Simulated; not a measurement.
# I2Li2O4H8, PBE: a self-consistent calculation at fixed positions

Program: an electronic-structure code (development build), plane waves with its own PAW datasets. The cell is a slab in vacuum. It was generated, and needn't be a real material.

## Input

Lengths are in Å, energies in eV and positions fractional. Keys for the starting density, mixing and convergence are left out.

```yaml
crystal:
  lattice:
    - [6.888189, 0.0, 0.0]
    - [2.150837, -4.995441, 0.0]
    - [0.0, 0.0, 20.27962432]
  atoms:
    - { symbol: I, position: [0.533786, 0.227481, 0.59742157] }
    - { symbol: I, position: [0.052401, 0.730326, 0.46298631] }
    - { symbol: Li, position: [0.444869, 0.297385, 0.37516051] }
    - { symbol: Li, position: [0.655744, 0.698719, 0.38754916] }
    - { symbol: O, position: [0.155922, 0.952678, 0.62483949] }
    - { symbol: O, position: [0.439654, 0.003301, 0.43963856] }
    - { symbol: O, position: [0.928076, 0.565635, 0.62299965] }
    - { symbol: O, position: [0.663395, 0.382454, 0.43899763] }
    - { symbol: H, position: [0.095912, 0.942429, 0.58127713] }
    - { symbol: H, position: [0.500802, 0.011296, 0.48142959] }
    - { symbol: H, position: [0.25351, 0.035974, 0.61837608] }
    - { symbol: H, position: [0.343516, 0.913133, 0.4440254] }
    - { symbol: H, position: [0.007518, 0.529299, 0.58400682] }
    - { symbol: H, position: [0.58283, 0.415079, 0.47931724] }
    - { symbol: H, position: [0.791131, 0.696536, 0.60985893] }
    - { symbol: H, position: [0.807497, 0.256229, 0.45226775] }
kpoints:
  mp_grid: { grid: [3, 4, 1], shift: [0.5, 0.0, 0.0] }
magnetization:
  spin_polarized: false
scf:
  occupations: { method: fermi_dirac }
hamiltonian:
  pseudopotentials: { kind: paw }
  xc: pbe
basis:
  ecutwfc: 420
```

## Result

- Free energy: -17834.7165 eV per cell, -1114.6698 eV per atom (its zero depends on the PAW datasets)
- Energy extrapolated to zero smearing: -17834.6415 eV per cell
- Valence electrons: 72
- k-points at the start of the run: 7
- Spin: not polarised

Electrons near each atom are the smooth valence density's integral over a sphere (radii in Å: I 1.40, Li 1.40, O 0.95, H 0.66). The spheres may overlap, only waves up to 11 Å⁻¹ are summed, and the values aren't ionic charges.

| Atom | Electrons |
|---|---|
| I 1 | 15.03 |
| I 2 | 15.08 |
| Li 3 | 2.53 |
| Li 4 | 2.79 |
| O 5 | 5.93 |
| O 6 | 6.03 |
| O 7 | 5.97 |
| O 8 | 6.00 |
| H 9 | 1.01 |
| H 10 | 1.06 |
| H 11 | 1.09 |
| H 12 | 1.03 |
| H 13 | 1.15 |
| H 14 | 1.05 |
| H 15 | 1.06 |
| H 16 | 0.96 |

Long-wave Fourier components of the smooth valence density, as its integral over the cell times exp(-iG·r), in electrons:

| h k l | d, Å | Re | Im |
|---|---|---|---|
| 0 0 1 | 20.280 | -60.9 | 7.53 |
| 0 0 2 | 10.140 | 33.4 | -8.28 |
| 0 0 3 | 6.760 | -2.89 | -0.20 |
| 1 0 0 | 6.327 | -3.74 | -0.06 |
| 1 0 1 | 6.040 | 3.43 | 1.06 |
| 1 0 -1 | 6.040 | 1.84 | -0.79 |
| 1 0 2 | 5.368 | -0.35 | -0.31 |
| 1 0 -2 | 5.368 | 1.28 | -0.64 |
| 0 0 4 | 5.070 | -18.0 | 14.4 |
| 1 1 0 | 4.998 | 1.04 | 19.0 |
| 0 1 0 | 4.995 | 1.64 | 0.28 |
| 1 1 1 | 4.853 | -4.29 | -18.0 |
| 1 1 -1 | 4.853 | 1.22 | -16.5 |
| 0 1 1 | 4.851 | 4.77 | 0.66 |

This state isn't known to be the ground state.
